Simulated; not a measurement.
# NbCo2Sn, PBE +U: a self-consistent calculation at fixed positions

Program: an electronic-structure code (development build), plane waves with its own PAW datasets. The cell is a slab in vacuum. It was generated, and needn't be a real material.

## Input

Lengths are in Å, energies in eV and positions fractional. Keys for the starting density, mixing and convergence are left out.

```yaml
crystal:
  lattice:
    - [4.371747, 0.0, 0.0]
    - [2.272468, 3.731878, 0.0]
    - [0.0, 0.0, 15.968646]
  atoms:
    - { symbol: Nb, position: [0.787742, 0.788495, 0.181931], spin: 1.0 }
    - { symbol: Co, position: [0.454281, 0.429646, 0.13722], spin: -3.0 }
    - { symbol: Co, position: [0.787331, 0.817594, 0.025292], spin: -3.0 }
    - { symbol: Sn, position: [0.146484, 0.083224, 0.086353], spin: 0.0 }
kpoints:
  mp_grid: { grid: [5, 5, 1], shift: [0.0, 0.5, 0.0] }
magnetization:
  spin_polarized: true
scf:
  occupations: { method: fermi_dirac }
hamiltonian:
  pseudopotentials: { kind: paw }
  xc: pbe
  hubbard:
    projectors: all-electron-ortho-atomic
    sites: [{ species: Co, l: d, u_eff: 5.98 }]
basis:
  ecutwfc: 420
```

## Result

- Free energy: -20819.8052 eV per cell, -5204.9513 eV per atom (its zero depends on the PAW datasets)
- Energy extrapolated to zero smearing: -20819.7605 eV per cell
- Valence electrons: 61
- k-points at the start of the run: 13
- Spin: collinear
- Total spin moment of the cell: about -2.5 μB

Electrons near each atom are the smooth valence density's integral over a sphere (radii in Å: Nb 1.40, Co 1.39, Sn 1.40). The spheres may overlap, only waves up to 11 Å⁻¹ are summed, and the values aren't ionic charges. The spin moments are the program's own, from other spheres that don't overlap.

| Atom | Electrons | Spin moment, μB |
|---|---|---|
| Nb 1 | 11.34 | 0.83 |
| Co 2 | 16.71 | -1.82 |
| Co 3 | 16.35 | -1.84 |
| Sn 4 | 12.56 | 0.00 |

Long-wave Fourier components of the smooth valence density, as its integral over the cell times exp(-iG·r), in electrons:

| h k l | d, Å | Re | Im |
|---|---|---|---|
| 0 0 1 | 15.969 | 44.5 | -34.0 |
| 0 0 2 | 7.984 | 11.2 | -41.3 |
| 0 0 3 | 5.323 | -10.1 | -23.8 |
| 0 0 4 | 3.992 | -9.15 | -3.70 |
| 1 1 0 | 3.810 | -6.67 | 12.0 |
| 1 0 0 | 3.734 | -2.38 | 9.76 |
| 0 1 0 | 3.732 | 3.45 | 9.75 |
| 1 1 1 | 3.706 | 0.85 | 7.62 |
| 1 1 -1 | 3.706 | -12.9 | 7.91 |
| 1 0 1 | 3.636 | 2.65 | 12.3 |
| 1 0 -1 | 3.636 | -2.12 | 2.59 |
| 0 1 1 | 3.634 | 7.49 | 10.3 |
| 0 1 -1 | 3.634 | 3.17 | 5.18 |
| 1 1 2 | 3.439 | -0.41 | -2.37 |

This state isn't known to be the ground state.
